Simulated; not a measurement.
# Ce2Hg2S4O2, PBE: a self-consistent calculation at fixed positions

Program: an electronic-structure code (development build), plane waves with its own PAW datasets. The cell is a known structure type with other elements put in, then strained and with its atoms displaced. It was generated, and needn't be a real material.

## Input

Lengths are in Å, energies in eV and positions fractional. Keys for the starting density, mixing and convergence are left out.

```yaml
crystal:
  lattice:
    - [3.887403, -0.094372, 0.01112]
    - [-0.094234, 3.936136, 0.016424]
    - [0.035419, 0.052387, 12.630127]
  atoms:
    - { symbol: Ce, position: [0.247852, 0.240824, 0.10244] }
    - { symbol: Ce, position: [0.753507, 0.738007, 0.898834] }
    - { symbol: Hg, position: [0.24299, 0.25577, 0.60231] }
    - { symbol: Hg, position: [0.742068, 0.758223, 0.392469] }
    - { symbol: S, position: [0.244962, 0.230424, 0.410266] }
    - { symbol: S, position: [0.742155, 0.760072, 0.594801] }
    - { symbol: S, position: [0.23555, 0.24521, 0.803069] }
    - { symbol: S, position: [0.710457, 0.745636, 0.207371] }
    - { symbol: O, position: [0.720873, 0.30069, 0.012282] }
    - { symbol: O, position: [0.27374, 0.713197, 0.989669] }
kpoints:
  mp_grid: { grid: [5, 5, 2], shift: [0.5, 0.5, 0.5] }
magnetization:
  spin_polarized: false
scf:
  occupations: { method: fermi_dirac }
  lower_state_search: "off"
hamiltonian:
  pseudopotentials: { kind: paw }
  xc: pbe
basis:
  ecutwfc: 420
```

## Result

- Free energy: -45531.1034 eV per cell, -4553.1103 eV per atom (its zero depends on the PAW datasets)
- Energy extrapolated to zero smearing: -45530.9266 eV per cell
- Valence electrons: 100
- k-points at the start of the run: 25
- Spin: not polarised

Electrons near each atom are the smooth valence density's integral over a sphere (radii in Å: Ce 1.40, Hg 1.40, S 1.32, O 0.95). The spheres may overlap, only waves up to 11 Å⁻¹ are summed, and the values aren't ionic charges.

| Atom | Electrons |
|---|---|
| Ce 1 | 9.37 |
| Ce 2 | 9.40 |
| Hg 3 | 18.60 |
| Hg 4 | 18.65 |
| S 5 | 5.30 |
| S 6 | 5.24 |
| S 7 | 5.33 |
| S 8 | 5.40 |
| O 9 | 5.73 |
| O 10 | 5.72 |

Long-wave Fourier components of the smooth valence density, as its integral over the cell times exp(-iG·r), in electrons:

| h k l | d, Å | Re | Im |
|---|---|---|---|
| 0 0 1 | 12.630 | -7.05 | -0.60 |
| 0 0 2 | 6.315 | 21.2 | 0.54 |
| 0 0 3 | 4.210 | 12.7 | 1.03 |
| 0 1 0 | 3.933 | -2.00 | 0.13 |
| 1 0 0 | 3.884 | -2.21 | -0.14 |
| 0 1 1 | 3.764 | 9.18 | -0.87 |
| 0 1 -1 | 3.746 | -16.3 | 1.40 |
| 1 0 1 | 3.719 | 12.4 | 2.00 |
| 1 0 -1 | 3.706 | -15.5 | -1.80 |
| 0 1 2 | 3.351 | -30.9 | -0.25 |
| 0 1 -2 | 3.325 | 26.0 | -1.87 |
| 1 0 2 | 3.317 | -26.8 | -1.48 |
| 1 0 -2 | 3.300 | 24.6 | -0.84 |
| 0 0 4 | 3.157 | -24.0 | -1.58 |

This state isn't known to be the ground state.
